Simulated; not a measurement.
# SnI4, a composed functional: a self-consistent calculation at fixed positions

Program: an electronic-structure code (development build), plane waves with its own PAW datasets. The cell is strained, with displaced atoms. It was generated, and needn't be a real material.

## Input

Lengths are in Å, energies in eV and positions fractional. Keys for the starting density, mixing and convergence are left out.

```yaml
crystal:
  lattice:
    - [6.118817, -0.086644, -0.0764]
    - [-0.086644, 6.115067, 0.093039]
    - [-0.0764, 0.093039, 6.005197]
  atoms:
    - { symbol: Sn, position: [0.997831, 0.003196, 0.000679] }
    - { symbol: I, position: [0.251466, 0.241717, 0.256169] }
    - { symbol: I, position: [0.744679, 0.750098, 0.252908] }
    - { symbol: I, position: [0.24519, 0.749388, 0.752795] }
    - { symbol: I, position: [0.742092, 0.253748, 0.754442] }
kpoints:
  mp_grid: { grid: [2, 2, 2], shift: [0, 0, 0] }
magnetization:
  spin_polarized: false
scf:
  occupations: { method: fermi_dirac, width: 0.0878 }
hamiltonian:
  pseudopotentials: { kind: paw }
  xc: { preset: r2scan0, exx: 0.139 }
basis:
  ecutwfc: 500
```

## Result

The hybrid ran on the mesh above. Its free energy and density were then corrected to a 3×3×3 mesh, by adding the change that an r2SCAN run showed between the two meshes.

- Free energy: -36152.9030 eV per cell, -7230.5806 eV per atom (its zero depends on the PAW datasets)
- Valence electrons: 82
- k-points at the start of the run: 8
- Spin: not polarised

Electrons near each atom are the smooth valence density's integral over a sphere (radii in Å: Sn 1.40, I 1.40). The spheres may overlap, only waves up to 11 Å⁻¹ are summed, and the values aren't ionic charges.

| Atom | Electrons |
|---|---|
| Sn 1 | 12.26 |
| I 2 | 15.11 |
| I 3 | 15.10 |
| I 4 | 15.08 |
| I 5 | 15.10 |

Long-wave Fourier components of the smooth valence density, as its integral over the cell times exp(-iG·r), in electrons:

| h k l | d, Å | Re | Im |
|---|---|---|---|
| 1 0 0 | 6.116 | 10.9 | 0.15 |
| 0 1 0 | 6.111 | 12.2 | -0.19 |
| 0 0 1 | 6.002 | 11.6 | -0.06 |
| 1 -1 0 | 4.384 | 10.1 | -1.30 |
| 0 1 1 | 4.348 | 10.0 | -1.15 |
| 1 0 -1 | 4.337 | 9.99 | 0.27 |
| 1 1 0 | 4.264 | 9.95 | -0.27 |
| 1 0 1 | 4.232 | 9.91 | 0.78 |
| 0 1 -1 | 4.219 | 9.83 | 0.98 |
| 1 -1 -1 | 3.608 | 7.25 | 46.8 |
| 1 1 1 | 3.482 | 8.70 | 45.3 |
| 1 -1 1 | 3.476 | 8.73 | -45.1 |
| 1 1 -1 | 3.470 | 11.7 | -45.2 |
| 2 0 0 | 3.058 | -32.7 | -1.91 |

This state isn't known to be the ground state.
